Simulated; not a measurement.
# W2, a composed functional +U: a self-consistent calculation at fixed positions

Program: an electronic-structure code (development build), plane waves with its own PAW datasets. The cell matches entry 9006517 of the Crystallography Open Database, at 1.034 times its volume per atom.

## Input

Lengths are in Å, energies in eV and positions fractional. Keys for the starting density, mixing and convergence are left out.

```yaml
crystal:
  lattice:
    - [0.0, 3.24444722, 0.0]
    - [1.62222361, -1.62222361, 1.62222361]
    - [-3.24444722, 0.0, 3.24444722]
  atoms:
    - { symbol: W, position: [0.0, 0.0, 0.0] }
    - { symbol: W, position: [0.5, 0.0, 0.5] }
kpoints:
  mp_grid: { grid: [7, 8, 4], shift: [0.0, 0.0, 0.0] }
magnetization:
  spin_polarized: false
scf:
  occupations: { method: tetrahedron }
hamiltonian:
  pseudopotentials: { kind: paw }
  xc:
    exchange: { pbe: { weight: 1.0, kappa: 0.798, mu: 0.1563 } }
    correlation: { lyp: 1.0 }
  hubbard:
    projectors: all-electron-ortho-atomic
    sites: [{ species: W, l: d, u_eff: 1.25 }]
basis:
  ecutwfc: 420
```

## Result

- Free energy: -20554.5595 eV per cell, -10277.2797 eV per atom (its zero depends on the PAW datasets)
- Valence electrons: 28
- k-points at the start of the run: 87
- Spin: not polarised

Electrons near each atom are the smooth valence density's integral over a sphere (radii in Å: W 1.40). The spheres may overlap, only waves up to 11 Å⁻¹ are summed, and the values aren't ionic charges.

| Atom | Electrons |
|---|---|
| W 1 | 12.49 |
| W 2 | 12.49 |

Eigenvalues of the Hubbard occupation matrices (for one spin):

- W 1 5d: 0.39 0.39 0.56 0.57 0.57
- W 2 5d: 0.39 0.39 0.56 0.57 0.57

Long-wave Fourier components of the smooth valence density, as its integral over the cell times exp(-iG·r), in electrons:

| h k l | d, Å | Re | Im |
|---|---|---|---|
| 0 0 2 | 2.294 | 9.97 | 0.00 |
| 0 1 0 | 2.294 | 9.96 | 0.00 |
| 1 0 1 | 2.294 | 9.96 | 0.00 |
| 1 0 -1 | 2.294 | 9.96 | 0.00 |
| 1 -1 1 | 2.294 | 9.97 | 0.00 |
| 1 -1 -1 | 2.294 | 9.97 | 0.00 |
| 0 1 2 | 1.622 | 4.56 | 0.00 |
| 0 1 -2 | 1.622 | 4.56 | 0.00 |
| 2 -1 0 | 1.622 | 4.55 | 0.00 |
| 1 0 3 | 1.325 | 2.28 | 0.00 |
| 1 0 -3 | 1.325 | 2.28 | 0.00 |
| 1 1 1 | 1.325 | 2.28 | 0.00 |
| 1 1 -1 | 1.325 | 2.28 | 0.00 |
| 1 -2 1 | 1.325 | 2.28 | 0.00 |

This state isn't known to be the ground state.
